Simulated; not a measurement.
# Rb2NaF6, PBEsol: a self-consistent calculation at fixed positions

Program: an electronic-structure code (development build), plane waves with its own PAW datasets. The cell is a crystal's, with a point defect. It was generated, and needn't be a real material.

## Input

Lengths are in Å, energies in eV and positions fractional. Keys for the starting density, mixing and convergence are left out.

```yaml
crystal:
  lattice:
    - [-0.012755, 4.223941, 4.08731]
    - [4.142852, -0.041109, 4.115663]
    - [4.169558, 4.279, -0.067814]
  atoms:
    - { symbol: Rb, position: [0.252205, 0.254051, 0.240525] }
    - { symbol: Rb, position: [0.748499, 0.753923, 0.750164] }
    - { symbol: Na, position: [0.497976, 0.501402, 0.502987] }
    - { symbol: F, position: [0.765601, 0.225537, 0.228662] }
    - { symbol: F, position: [0.235302, 0.760149, 0.22552] }
    - { symbol: F, position: [0.230676, 0.767107, 0.770858] }
    - { symbol: F, position: [0.772023, 0.23355, 0.764445] }
    - { symbol: F, position: [0.232001, 0.223749, 0.772752] }
    - { symbol: F, position: [0.777933, 0.767156, 0.222917] }
kpoints:
  mp_grid: { grid: [4, 4, 4], shift: [0.0, 0.5, 0.0] }
magnetization:
  spin_polarized: false
scf:
  occupations: { method: fermi_dirac, width: 0.1409 }
  lower_state_search: "off"
hamiltonian:
  pseudopotentials: { kind: paw }
  xc: pbesol
total_charge: 1
basis:
  ecutwfc: 420
```

## Result

- Free energy: -12710.0213 eV per cell, -1412.2246 eV per atom (its zero depends on the PAW datasets)
- Energy extrapolated to zero smearing: -12709.4142 eV per cell
- Valence electrons: 68
- k-points at the start of the run: 32
- Spin: not polarised

Electrons near each atom are the smooth valence density's integral over a sphere (radii in Å: Rb 1.40, Na 1.40, F 0.96). The spheres may overlap, only waves up to 11 Å⁻¹ are summed, and the values aren't ionic charges.

| Atom | Electrons |
|---|---|
| Rb 1 | 7.43 |
| Rb 2 | 7.43 |
| Na 3 | 8.45 |
| F 4 | 6.39 |
| F 5 | 6.40 |
| F 6 | 6.40 |
| F 7 | 6.40 |
| F 8 | 6.39 |
| F 9 | 6.39 |

Long-wave Fourier components of the smooth valence density, as its integral over the cell times exp(-iG·r), in electrons:

| h k l | d, Å | Re | Im |
|---|---|---|---|
| 0 0 1 | 4.894 | -2.07 | 0.24 |
| 0 1 0 | 4.852 | -3.23 | 0.17 |
| 1 0 0 | 4.810 | -3.13 | -0.17 |
| 1 1 1 | 4.790 | -2.42 | 0.26 |
| 1 0 1 | 4.271 | 8.36 | -0.52 |
| 0 1 1 | 4.162 | 8.50 | 0.60 |
| 1 1 0 | 4.135 | 8.60 | 0.76 |
| 0 1 -1 | 3.005 | 5.00 | -0.19 |
| 1 1 2 | 2.986 | 5.10 | -0.71 |
| 1 -1 0 | 2.976 | 4.76 | 0.26 |
| 1 0 -1 | 2.947 | 4.96 | -0.28 |
| 2 1 1 | 2.937 | 4.88 | 0.65 |
| 1 2 1 | 2.920 | 4.87 | -0.84 |
| 1 0 2 | 2.583 | -6.85 | 0.02 |

This state isn't known to be the ground state.
